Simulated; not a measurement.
# Li3ZrBi2Lu2, r2SCAN: a self-consistent calculation at fixed positions

Program: an electronic-structure code (development build), plane waves with its own PAW datasets. The cell is a crystal's, with a point defect. It was generated, and needn't be a real material.

## Input

Lengths are in Å, energies in eV and positions fractional. Keys for the starting density, mixing and convergence are left out.

```yaml
crystal:
  lattice:
    - [-3.524517, -0.000303, 3.624608]
    - [3.454433, -0.113041, 3.554524]
    - [-0.112738, 6.977638, -0.113344]
  atoms:
    - { symbol: Li, position: [0.97662, 0.517615, 0.187562] }
    - { symbol: Zr, position: [0.524674, 0.965431, 0.773768] }
    - { symbol: Li, position: [0.011472, 0.397372, 0.675844] }
    - { symbol: Li, position: [0.407783, 0.090173, 0.289845] }
    - { symbol: Bi, position: [0.00372, 0.043855, 0.501448] }
    - { symbol: Bi, position: [0.462966, 0.492268, 0.963196] }
    - { symbol: Lu, position: [0.995053, 0.052118, 0.954266] }
    - { symbol: Lu, position: [0.525853, 0.491663, 0.486251] }
kpoints:
  mp_grid: { grid: [4, 4, 3], shift: [0.0, 0.0, 0.5] }
magnetization:
  spin_polarized: false
scf:
  occupations: { method: fermi_dirac, width: 0.1047 }
  lower_state_search: "off"
hamiltonian:
  pseudopotentials: { kind: paw }
  xc: r2scan
basis:
  ecutwfc: 500
```

## Result

- Free energy: -59117.7396 eV per cell, -7389.7174 eV per atom (its zero depends on the PAW datasets)
- Energy extrapolated to zero smearing: -59117.6474 eV per cell
- Valence electrons: 101
- k-points at the start of the run: 26
- Spin: not polarised

Electrons near each atom are the smooth valence density's integral over a sphere (radii in Å: Li 1.40, Zr 1.40, Bi 1.40, Lu 1.40). The spheres may overlap, only waves up to 11 Å⁻¹ are summed, and the values aren't ionic charges.

| Atom | Electrons |
|---|---|
| Li 1 | 2.69 |
| Zr 2 | 10.31 |
| Li 3 | 3.48 |
| Li 4 | 2.87 |
| Bi 5 | 13.07 |
| Bi 6 | 13.04 |
| Lu 7 | 23.05 |
| Lu 8 | 22.91 |

Long-wave Fourier components of the smooth valence density, as its integral over the cell times exp(-iG·r), in electrons:

| h k l | d, Å | Re | Im |
|---|---|---|---|
| 0 0 1 | 6.972 | -0.51 | 15.4 |
| 1 0 0 | 5.054 | -5.69 | 1.42 |
| 0 1 0 | 4.951 | 5.13 | -12.2 |
| 0 1 -1 | 4.127 | 18.1 | -12.8 |
| 1 0 1 | 4.093 | 16.2 | -5.03 |
| 1 0 -1 | 4.090 | 18.8 | -3.05 |
| 0 1 1 | 3.952 | 18.7 | 9.41 |
| 1 1 0 | 3.588 | 41.8 | -9.41 |
| 1 -1 0 | 3.488 | 42.7 | 8.07 |
| 0 0 2 | 3.486 | 40.2 | 17.2 |
| 1 1 -1 | 3.233 | -4.04 | 1.09 |
| 1 -1 1 | 3.161 | -10.1 | 9.68 |
| 1 1 1 | 3.149 | 0.20 | 3.27 |
| 1 -1 -1 | 3.079 | 5.74 | 8.40 |

This state isn't known to be the ground state.
